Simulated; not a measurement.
# LaS2Rb, PBE: a self-consistent calculation at fixed positions

Program: an electronic-structure code (development build), plane waves with its own PAW datasets. The cell is a known structure type with other elements put in, at an estimated volume. It was generated, and needn't be a real material.

## Input

Lengths are in Å, energies in eV and positions fractional. Keys for the starting density, mixing and convergence are left out.

```yaml
crystal:
  lattice:
    - [2.124219, 3.679255, 0.0]
    - [-2.124219, 3.679255, 0.0]
    - [-2.124219, 1.226415, 7.730384]
  atoms:
    - { symbol: La, position: [0.5, 0.0, 0.5] }
    - { symbol: S, position: [0.2327, 0.5346, 0.6981] }
    - { symbol: S, position: [0.7673, 0.4654, 0.3019] }
    - { symbol: Rb, position: [0.0, 0.0, 0.0] }
kpoints:
  mp_grid: { grid: [5, 5, 3], shift: [0.0, 0.0, 0.5] }
magnetization:
  spin_polarized: false
scf:
  occupations: { method: gaussian, width: 0.1409 }
  lower_state_search: "off"
hamiltonian:
  pseudopotentials: { kind: paw }
  xc: pbe
basis:
  ecutwfc: 420
```

## Result

- Free energy: -11329.1696 eV per cell, -2832.2924 eV per atom (its zero depends on the PAW datasets)
- Energy extrapolated to zero smearing: -11329.1696 eV per cell
- Valence electrons: 32
- k-points at the start of the run: 24
- Spin: not polarised

Electrons near each atom are the smooth valence density's integral over a sphere (radii in Å: La 1.40, S 1.32, Rb 1.40). The spheres may overlap, only waves up to 11 Å⁻¹ are summed, and the values aren't ionic charges.

| Atom | Electrons |
|---|---|
| La 1 | 8.18 |
| S 2 | 5.37 |
| S 3 | 5.37 |
| Rb 4 | 7.47 |

Long-wave Fourier components of the smooth valence density, as its integral over the cell times exp(-iG·r), in electrons:

| h k l | d, Å | Re | Im |
|---|---|---|---|
| 0 0 1 | 7.730 | -4.89 | 0.00 |
| 0 0 2 | 3.865 | 5.02 | 0.00 |
| 0 1 1 | 3.634 | 0.70 | 0.00 |
| 1 0 0 | 3.634 | 0.70 | 0.00 |
| 1 1 0 | 3.634 | 0.70 | 0.00 |
| 0 1 0 | 3.507 | 3.36 | 0.00 |
| 1 0 -1 | 3.507 | 3.36 | 0.00 |
| 1 1 1 | 3.507 | 3.36 | 0.00 |
| 0 1 2 | 3.107 | 13.8 | 0.00 |
| 1 0 1 | 3.107 | 13.8 | 0.00 |
| 1 1 -1 | 3.107 | 13.8 | 0.00 |
| 0 1 -1 | 2.882 | 2.79 | 0.00 |
| 1 0 -2 | 2.882 | 2.79 | 0.00 |
| 1 1 2 | 2.882 | 2.79 | 0.00 |

This state isn't known to be the ground state.
